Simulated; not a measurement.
# Fe2O6Ba2, PBEsol +U: a self-consistent calculation at fixed positions

Program: an electronic-structure code (development build), plane waves with its own PAW datasets. The cell is a known structure type with other elements put in, at an estimated volume. It was generated, and needn't be a real material.

## Input

Lengths are in Å, energies in eV and positions fractional. Keys for the starting density, mixing and convergence are left out.

```yaml
crystal:
  lattice:
    - [0.0, 3.8124692, 3.8124692]
    - [3.8124692, 0.0, 3.8124692]
    - [3.8124692, 3.8124692, 0.0]
  atoms:
    - { symbol: Fe, position: [0.0, 0.0, 0.0], spin: 4.0 }
    - { symbol: Fe, position: [0.5, 0.5, 0.5], spin: 4.0 }
    - { symbol: O, position: [0.75, 0.25, 0.25] }
    - { symbol: O, position: [0.25, 0.75, 0.75] }
    - { symbol: O, position: [0.25, 0.75, 0.25] }
    - { symbol: O, position: [0.75, 0.25, 0.75] }
    - { symbol: O, position: [0.25, 0.25, 0.75] }
    - { symbol: O, position: [0.75, 0.75, 0.25] }
    - { symbol: Ba, position: [0.25, 0.25, 0.25] }
    - { symbol: Ba, position: [0.75, 0.75, 0.75] }
kpoints:
  mp_grid: { grid: [4, 4, 4], shift: [0.0, 0.0, 0.0] }
magnetization:
  spin_polarized: true
scf:
  occupations: { method: fermi_dirac, width: 0.016 }
hamiltonian:
  pseudopotentials: { kind: paw }
  xc: pbesol
  hubbard:
    projectors: all-electron-ortho-atomic
    sites: [{ species: Fe, l: d, u_eff: 2.7 }]
basis:
  ecutwfc: 420
```

## Result

- Free energy: -23988.8053 eV per cell, -2398.8805 eV per atom (its zero depends on the PAW datasets)
- Energy extrapolated to zero smearing: -23988.8038 eV per cell
- Valence electrons: 88
- k-points at the start of the run: 8
- Spin: collinear
- Total spin moment of the cell: about 7.6 μB

Electrons near each atom are the smooth valence density's integral over a sphere (radii in Å: Fe 1.40, O 0.95, Ba 1.40). The spheres may overlap, only waves up to 11 Å⁻¹ are summed, and the values aren't ionic charges. The spin moments are the program's own, from other spheres that don't overlap.

| Atom | Electrons | Spin moment, μB |
|---|---|---|
| Fe 1 | 16.83 | 3.05 |
| Fe 2 | 16.83 | 3.05 |
| O 3 | 5.70 | 0.12 |
| O 4 | 5.70 | 0.12 |
| O 5 | 5.70 | 0.12 |
| O 6 | 5.70 | 0.12 |
| O 7 | 5.70 | 0.12 |
| O 8 | 5.70 | 0.12 |
| Ba 9 | 7.56 | 0.02 |
| Ba 10 | 7.56 | 0.02 |

Long-wave Fourier components of the smooth valence density, as its integral over the cell times exp(-iG·r), in electrons:

| h k l | d, Å | Re | Im |
|---|---|---|---|
| 0 1 1 | 3.812 | 25.0 | 0.00 |
| 1 0 1 | 3.812 | 25.0 | 0.00 |
| 1 1 0 | 3.812 | 25.0 | 0.00 |
| 0 1 -1 | 2.696 | 18.1 | 0.00 |
| 1 0 -1 | 2.696 | 18.1 | 0.00 |
| 1 1 2 | 2.696 | 18.1 | 0.00 |
| 1 2 1 | 2.696 | 18.1 | 0.00 |
| 1 -1 0 | 2.696 | 18.1 | 0.00 |
| 2 1 1 | 2.696 | 18.1 | 0.00 |
| 0 0 2 | 2.201 | -5.32 | 0.00 |
| 0 2 0 | 2.201 | -5.32 | 0.00 |
| 2 0 0 | 2.201 | -5.32 | 0.00 |
| 2 2 2 | 2.201 | -5.32 | 0.00 |
| 0 2 2 | 1.906 | 34.0 | 0.00 |

This state isn't known to be the ground state.
